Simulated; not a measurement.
# O4K2F2Se2, r2SCAN: a self-consistent calculation at fixed positions

Program: an electronic-structure code (development build), plane waves with its own PAW datasets. The cell is a known structure type with other elements put in, then strained and with its atoms displaced. It was generated, and needn't be a real material.

## Input

Lengths are in Å, energies in eV and positions fractional. Keys for the starting density, mixing and convergence are left out.

```yaml
crystal:
  lattice:
    - [7.191185, -0.004649, 0.059999]
    - [-0.003782, 5.737361, -0.053728]
    - [-1.42697, -0.041147, 4.603134]
  atoms:
    - { symbol: O, position: [0.669602, 0.037926, 0.321419] }
    - { symbol: O, position: [0.317512, 0.531895, 0.675199] }
    - { symbol: O, position: [0.312641, 0.964015, 0.65354] }
    - { symbol: O, position: [0.683909, 0.475731, 0.325977] }
    - { symbol: K, position: [0.28785, 0.258204, 0.116314] }
    - { symbol: K, position: [0.709279, 0.77408, 0.835709] }
    - { symbol: F, position: [0.861363, 0.262342, 0.790668] }
    - { symbol: F, position: [0.142058, 0.75665, 0.208049] }
    - { symbol: Se, position: [0.824607, 0.242814, 0.436849] }
    - { symbol: Se, position: [0.190665, 0.746237, 0.590365] }
kpoints:
  mp_grid: { grid: [3, 3, 4], shift: [0.0, 0.0, 0.0] }
magnetization:
  spin_polarized: false
scf:
  occupations: { method: tetrahedron }
  lower_state_search: "off"
hamiltonian:
  pseudopotentials: { kind: paw }
  xc: r2scan
basis:
  ecutwfc: 500
```

## Result

- Free energy: -17933.3212 eV per cell, -1793.3321 eV per atom (its zero depends on the PAW datasets)
- Valence electrons: 88
- k-points at the start of the run: 19
- Spin: not polarised

Electrons near each atom are the smooth valence density's integral over a sphere (radii in Å: O 0.95, K 1.40, F 0.96, Se 1.40). The spheres may overlap, only waves up to 11 Å⁻¹ are summed, and the values aren't ionic charges.

| Atom | Electrons |
|---|---|
| O 1 | 5.85 |
| O 2 | 5.99 |
| O 3 | 6.03 |
| O 4 | 5.75 |
| K 5 | 7.81 |
| K 6 | 7.81 |
| F 7 | 6.86 |
| F 8 | 6.78 |
| Se 9 | 17.54 |
| Se 10 | 18.28 |

Long-wave Fourier components of the smooth valence density, as the integral over the cell of the density times exp(-iG·r), in electrons:

| h k l | d, Å | Re | Im |
|---|---|---|---|
| 1 0 0 | 6.886 | 6.68 | -0.94 |
| 0 1 0 | 5.737 | 0.63 | 0.22 |
| 0 0 1 | 4.614 | -21.7 | 2.75 |
| 1 0 -1 | 4.476 | -14.0 | -1.88 |
| 1 -1 0 | 4.422 | -24.4 | 2.31 |
| 1 1 0 | 4.393 | 23.6 | -0.04 |
| 0 1 -1 | 3.628 | 11.5 | -0.21 |
| 0 1 1 | 3.563 | -12.3 | -1.07 |
| 1 1 -1 | 3.552 | -30.6 | 1.64 |
| 1 -1 -1 | 3.506 | 32.1 | 0.08 |
| 2 0 0 | 3.443 | -39.7 | 0.61 |
| 1 0 1 | 3.406 | 3.96 | -0.57 |
| 2 0 -1 | 3.244 | 23.9 | 1.23 |
| 2 -1 0 | 2.961 | -28.2 | 0.73 |

This state isn't known to be the ground state.
